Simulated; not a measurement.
# Tm2B4Nb2P2, PBEsol: a self-consistent calculation at fixed positions

Program: an electronic-structure code (development build), plane waves with its own PAW datasets. The cell is a stack of two films. It was generated, and needn't be a real material.

## Input

Lengths are in Å, energies in eV and positions fractional. Keys for the starting density, mixing and convergence are left out.

```yaml
crystal:
  lattice:
    - [3.398819, -0.054105, -0.038032]
    - [0.053167, -3.424986, 0.022152]
    - [-0.144581, -0.085697, 12.743836]
  atoms:
    - { symbol: Tm, position: [0.278393, 0.328581, 0.447284] }
    - { symbol: Tm, position: [0.626423, 0.826566, 0.122385] }
    - { symbol: B, position: [0.787639, 0.377124, 0.280222] }
    - { symbol: B, position: [0.25486, 0.791524, 0.264129] }
    - { symbol: B, position: [0.175459, 0.371765, 0.061036] }
    - { symbol: B, position: [0.70097, 0.797837, 0.487048] }
    - { symbol: Nb, position: [0.404436, 0.053315, 0.892485] }
    - { symbol: Nb, position: [0.314658, 0.601811, 0.679637] }
    - { symbol: P, position: [0.993053, 0.602958, 0.867482] }
    - { symbol: P, position: [0.798901, 0.104513, 0.639499] }
kpoints:
  mp_grid: { grid: [5, 5, 2], shift: [0.0, 0.0, 0.5] }
magnetization:
  spin_polarized: false
scf:
  occupations: { method: fermi_dirac }
  lower_state_search: "off"
hamiltonian:
  pseudopotentials: { kind: paw }
  xc: pbesol
basis:
  ecutwfc: 420
```

## Result

- Free energy: -36667.1015 eV per cell, -3666.7102 eV per atom (its zero depends on the PAW datasets)
- Energy extrapolated to zero smearing: -36666.7885 eV per cell
- Valence electrons: 94
- k-points at the start of the run: 25
- Spin: not polarised

Electrons near each atom are the smooth valence density's integral over a sphere (radii in Å: Tm 1.40, B 1.15, Nb 1.40, P 1.39). The spheres may overlap, only waves up to 11 Å⁻¹ are summed, and the values aren't ionic charges.

| Atom | Electrons |
|---|---|
| Tm 1 | 21.19 |
| Tm 2 | 21.25 |
| B 3 | 2.31 |
| B 4 | 2.42 |
| B 5 | 2.49 |
| B 6 | 2.67 |
| Nb 7 | 11.74 |
| Nb 8 | 11.55 |
| P 9 | 5.26 |
| P 10 | 4.97 |

Long-wave Fourier components of the smooth valence density, as its integral over the cell times exp(-iG·r), in electrons:

| h k l | d, Å | Re | Im |
|---|---|---|---|
| 0 0 1 | 12.741 | -1.53 | -3.66 |
| 0 0 2 | 6.370 | 10.9 | -5.67 |
| 0 0 3 | 4.247 | -17.2 | -18.9 |
| 0 1 0 | 3.424 | -0.48 | 3.08 |
| 1 0 0 | 3.397 | -20.8 | -13.8 |
| 0 1 1 | 3.318 | 20.8 | 17.2 |
| 1 0 -1 | 3.301 | -16.8 | 15.2 |
| 0 1 -1 | 3.295 | 14.4 | 22.5 |
| 1 0 1 | 3.264 | 2.74 | 23.4 |
| 0 0 4 | 3.185 | -20.3 | 22.9 |
| 0 1 2 | 3.033 | 24.3 | -17.1 |
| 1 0 -2 | 3.026 | -22.7 | -15.5 |
| 0 1 -2 | 2.998 | -25.5 | -9.55 |
| 1 0 2 | 2.969 | 17.3 | -1.66 |

This state isn't known to be the ground state.
